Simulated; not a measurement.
# Mg3F12K4, PBE: a self-consistent calculation at fixed positions

Program: an electronic-structure code (development build), plane waves with its own PAW datasets. The cell is a crystal's, with a point defect. It was generated, and needn't be a real material.

## Input

Lengths are in Å, energies in eV and positions fractional. Keys for the starting density, mixing and convergence are left out.

```yaml
crystal:
  lattice:
    - [3.95322052, 3.95322052, 0.0]
    - [-3.95322052, 3.95322052, 0.0]
    - [0.0, 0.0, 7.90644104]
  atoms:
    - { symbol: Mg, position: [0.0, 0.0, 0.5] }
    - { symbol: Mg, position: [0.5, 0.5, 0.0] }
    - { symbol: Mg, position: [0.5, 0.5, 0.5] }
    - { symbol: F, position: [0.246100789, 0.753899211, 0.0], spin: 0.1667 }
    - { symbol: F, position: [0.25, 0.75, 0.5] }
    - { symbol: F, position: [0.753899211, 0.246100789, 0.0], spin: 0.1667 }
    - { symbol: F, position: [0.75, 0.25, 0.5] }
    - { symbol: F, position: [0.246100789, 0.246100789, 0.0], spin: 0.1667 }
    - { symbol: F, position: [0.25, 0.25, 0.5] }
    - { symbol: F, position: [0.753899211, 0.753899211, 0.0], spin: 0.1667 }
    - { symbol: F, position: [0.75, 0.75, 0.5] }
    - { symbol: F, position: [0.0, 0.0, 0.246100789], spin: 0.1667 }
    - { symbol: F, position: [0.0, 0.0, 0.753899211], spin: 0.1667 }
    - { symbol: F, position: [0.5, 0.5, 0.25] }
    - { symbol: F, position: [0.5, 0.5, 0.75] }
    - { symbol: K, position: [0.5, 0.0, 0.25] }
    - { symbol: K, position: [0.5, 0.0, 0.75] }
    - { symbol: K, position: [0.0, 0.5, 0.25] }
    - { symbol: K, position: [0.0, 0.5, 0.75] }
kpoints:
  mp_grid: { grid: [3, 3, 3], shift: [0.5, 0.5, 0.5] }
magnetization:
  spin_polarized: true
scf:
  occupations: { method: fermi_dirac, width: 0.0198 }
hamiltonian:
  pseudopotentials: { kind: paw }
  xc: pbe
basis:
  ecutwfc: 420
total_charge: -1
```

## Result

- Free energy: -21639.4151 eV per cell, -1138.9166 eV per atom (its zero depends on the PAW datasets)
- Energy extrapolated to zero smearing: -21639.4016 eV per cell
- Valence electrons: 151
- k-points at the start of the run: 6
- Spin: collinear
- Total spin moment of the cell: about 1.0 μB

Electrons near each atom are the smooth valence density's integral over a sphere (radii in Å: Mg 1.40, F 0.96, K 1.40). The spheres may overlap, only waves up to 11 Å⁻¹ are summed, and the values aren't ionic charges. The spin moments are the program's own, from other spheres that don't overlap.

| Atom | Electrons | Spin moment, μB |
|---|---|---|
| Mg 1 | 10.00 | 0.00 |
| Mg 2 | 9.95 | 0.00 |
| Mg 3 | 10.05 | 0.00 |
| F 4 | 6.65 | 0.18 |
| F 5 | 6.77 | 0.00 |
| F 6 | 6.65 | 0.18 |
| F 7 | 6.77 | 0.00 |
| F 8 | 6.65 | 0.18 |
| F 9 | 6.77 | 0.00 |
| F 10 | 6.65 | 0.18 |
| F 11 | 6.77 | 0.00 |
| F 12 | 6.68 | 0.10 |
| F 13 | 6.68 | 0.10 |
| F 14 | 6.77 | 0.00 |
| F 15 | 6.77 | 0.00 |
| K 16 | 7.88 | 0.00 |
| K 17 | 7.88 | 0.00 |
| K 18 | 7.88 | 0.00 |
| K 19 | 7.88 | 0.00 |

Long-wave Fourier components of the smooth valence density, as its integral over the cell times exp(-iG·r), in electrons:

| h k l | d, Å | Re | Im |
|---|---|---|---|
| 0 0 1 | 7.906 | -8.69 | 0.00 |
| 0 1 0 | 5.591 | -7.81 | 0.00 |
| 1 0 0 | 5.591 | -7.81 | 0.00 |
| 1 0 1 | 4.565 | -7.22 | 0.00 |
| 1 0 -1 | 4.565 | -7.22 | 0.00 |
| 0 1 1 | 4.565 | -7.22 | 0.00 |
| 0 1 -1 | 4.565 | -7.22 | 0.00 |
| 1 -1 0 | 3.953 | 23.6 | 0.00 |
| 0 0 2 | 3.953 | 23.4 | 0.00 |
| 1 1 0 | 3.953 | 23.6 | 0.00 |
| 1 -1 1 | 3.536 | -7.17 | 0.00 |
| 1 -1 -1 | 3.536 | -7.17 | 0.00 |
| 1 1 1 | 3.536 | -7.17 | 0.00 |
| 1 1 -1 | 3.536 | -7.17 | 0.00 |

This state isn't known to be the ground state.
